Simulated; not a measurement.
# Sc3RhC4, a composed functional: a self-consistent calculation at fixed positions

Program: an electronic-structure code (development build), plane waves with its own PAW datasets. The cell is a known structure type with other elements put in, at an estimated volume. It was generated, and needn't be a real material.

## Input

Lengths are in Å, energies in eV and positions fractional. Keys for the starting density, mixing and convergence are left out.

```yaml
crystal:
  lattice:
    - [0.0, 4.51685, 0.0]
    - [3.331394, 0.0, 0.0]
    - [1.665697, 2.258425, -6.230642]
  atoms:
    - { symbol: Sc, position: [0.5, 0.0, 0.0] }
    - { symbol: Sc, position: [0.19002, 0.19002, 0.61996] }
    - { symbol: Sc, position: [0.80998, 0.80998, 0.38004] }
    - { symbol: Rh, position: [0.0, 0.5, 0.0] }
    - { symbol: C, position: [0.5298, 0.3708, 0.2584] }
    - { symbol: C, position: [0.2118, 0.3708, 0.2584] }
    - { symbol: C, position: [0.4702, 0.6292, 0.7416] }
    - { symbol: C, position: [0.7882, 0.6292, 0.7416] }
kpoints:
  mp_grid: { grid: [4, 6, 3], shift: [0.5, 0.5, 0.0] }
magnetization:
  spin_polarized: false
scf:
  occupations: { method: gaussian, width: 0.1383 }
  lower_state_search: "off"
hamiltonian:
  pseudopotentials: { kind: paw }
  xc:
    exchange: { pbe: { weight: 1.0, kappa: 0.764, mu: 0.156 } }
    correlation: lyp
basis:
  ecutwfc: 420
```

## Result

- Free energy: -13702.0126 eV per cell, -1712.7516 eV per atom (its zero depends on the PAW datasets)
- Energy extrapolated to zero smearing: -13701.9962 eV per cell
- Valence electrons: 66
- k-points at the start of the run: 36
- Spin: not polarised

Electrons near each atom are the smooth valence density's integral over a sphere (radii in Å: Sc 1.40, Rh 1.40, C 1.06). The spheres may overlap, only waves up to 11 Å⁻¹ are summed, and the values aren't ionic charges.

| Atom | Electrons |
|---|---|
| Sc 1 | 9.92 |
| Sc 2 | 9.83 |
| Sc 3 | 9.83 |
| Rh 4 | 16.54 |
| C 5 | 4.12 |
| C 6 | 4.12 |
| C 7 | 4.12 |
| C 8 | 4.12 |

Long-wave Fourier components of the smooth valence density, as its integral over the cell times exp(-iG·r), in electrons:

| h k l | d, Å | Re | Im |
|---|---|---|---|
| 0 0 1 | 6.231 | 10.1 | 0.00 |
| 1 0 0 | 4.247 | 6.71 | 0.00 |
| 1 0 1 | 4.247 | 6.71 | 0.00 |
| 0 1 0 | 3.218 | -6.54 | 0.00 |
| 0 1 1 | 3.218 | -6.54 | 0.00 |
| 0 0 2 | 3.115 | 8.66 | 0.00 |
| 1 0 2 | 3.058 | -3.30 | 0.00 |
| 1 0 -1 | 3.058 | -3.30 | 0.00 |
| 1 1 1 | 2.681 | 0.67 | 0.00 |
| 1 -1 0 | 2.681 | 0.67 | 0.00 |
| 0 1 2 | 2.599 | -7.57 | 0.00 |
| 0 1 -1 | 2.599 | -7.57 | 0.00 |
| 1 1 0 | 2.463 | -22.0 | 0.00 |
| 1 1 2 | 2.463 | -22.0 | 0.00 |

This state isn't known to be the ground state.
